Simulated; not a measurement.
# Ca4H4Br4, r2SCAN: a self-consistent calculation at fixed positions

Program: an electronic-structure code (development build), plane waves with its own PAW datasets. The cell is strained, with displaced atoms. It was generated, and needn't be a real material.

## Input

Lengths are in Å, energies in eV and positions fractional. Keys for the starting density, mixing and convergence are left out.

```yaml
crystal:
  lattice:
    - [7.578382, -0.017578, 0.003223]
    - [-0.008789, 3.777752, -0.002269]
    - [0.003304, -0.004654, 7.745609]
  atoms:
    - { symbol: Ca, position: [0.998614, 0.454641, 0.118857] }
    - { symbol: Ca, position: [0.51583, 0.480545, 0.151019] }
    - { symbol: Ca, position: [0.239667, 0.96285, 0.849767] }
    - { symbol: Ca, position: [0.759985, 0.023478, 0.849207] }
    - { symbol: H, position: [0.00481, 0.006963, 0.004994] }
    - { symbol: H, position: [0.494096, 0.94087, 0.000998] }
    - { symbol: H, position: [0.23823, 0.49456, 0.984183] }
    - { symbol: H, position: [0.721495, 0.533602, 0.009328] }
    - { symbol: Br, position: [0.014336, 0.534433, 0.668145] }
    - { symbol: Br, position: [0.483912, 0.463455, 0.648592] }
    - { symbol: Br, position: [0.266212, 0.008717, 0.361184] }
    - { symbol: Br, position: [0.778787, 0.094019, 0.321429] }
kpoints:
  mp_grid: { grid: [3, 5, 3], shift: [0.5, 0.5, 0.0] }
magnetization:
  spin_polarized: false
scf:
  occupations: { method: methfessel_paxton, width: 0.019 }
  lower_state_search: "off"
hamiltonian:
  pseudopotentials: { kind: paw }
  xc: r2scan
basis:
  ecutwfc: 500
```

## Result

- Free energy: -18538.1827 eV per cell, -1544.8486 eV per atom (its zero depends on the PAW datasets)
- Energy extrapolated to zero smearing: -18538.1827 eV per cell
- Valence electrons: 72
- k-points at the start of the run: 23
- Spin: not polarised

Electrons near each atom are the smooth valence density's integral over a sphere (radii in Å: Ca 1.40, H 0.66, Br 1.40). The spheres may overlap, only waves up to 11 Å⁻¹ are summed, and the values aren't ionic charges.

| Atom | Electrons |
|---|---|
| Ca 1 | 8.59 |
| Ca 2 | 8.51 |
| Ca 3 | 8.53 |
| Ca 4 | 8.42 |
| H 5 | 0.75 |
| H 6 | 0.70 |
| H 7 | 0.72 |
| H 8 | 0.73 |
| Br 9 | 6.17 |
| Br 10 | 6.13 |
| Br 11 | 6.12 |
| Br 12 | 6.19 |

Long-wave Fourier components of the smooth valence density, as its integral over the cell times exp(-iG·r), in electrons:

| h k l | d, Å | Re | Im |
|---|---|---|---|
| 0 0 1 | 7.746 | 12.6 | 1.16 |
| 1 0 0 | 7.578 | 1.49 | -0.46 |
| 1 0 1 | 5.419 | 4.58 | 3.82 |
| 1 0 -1 | 5.415 | -0.14 | 0.43 |
| 0 0 2 | 3.873 | -8.90 | -0.44 |
| 2 0 0 | 3.789 | 0.25 | 0.70 |
| 0 1 0 | 3.778 | -0.49 | -4.23 |
| 1 0 2 | 3.450 | 2.16 | -0.62 |
| 1 0 -2 | 3.447 | -0.17 | -2.52 |
| 2 0 1 | 3.405 | 1.68 | -9.59 |
| 2 0 -1 | 3.403 | 0.03 | 5.19 |
| 0 1 -1 | 3.397 | 3.54 | -7.28 |
| 0 1 1 | 3.394 | -4.90 | 7.51 |
| 1 -1 0 | 3.387 | -2.73 | -0.50 |

This state isn't known to be the ground state.
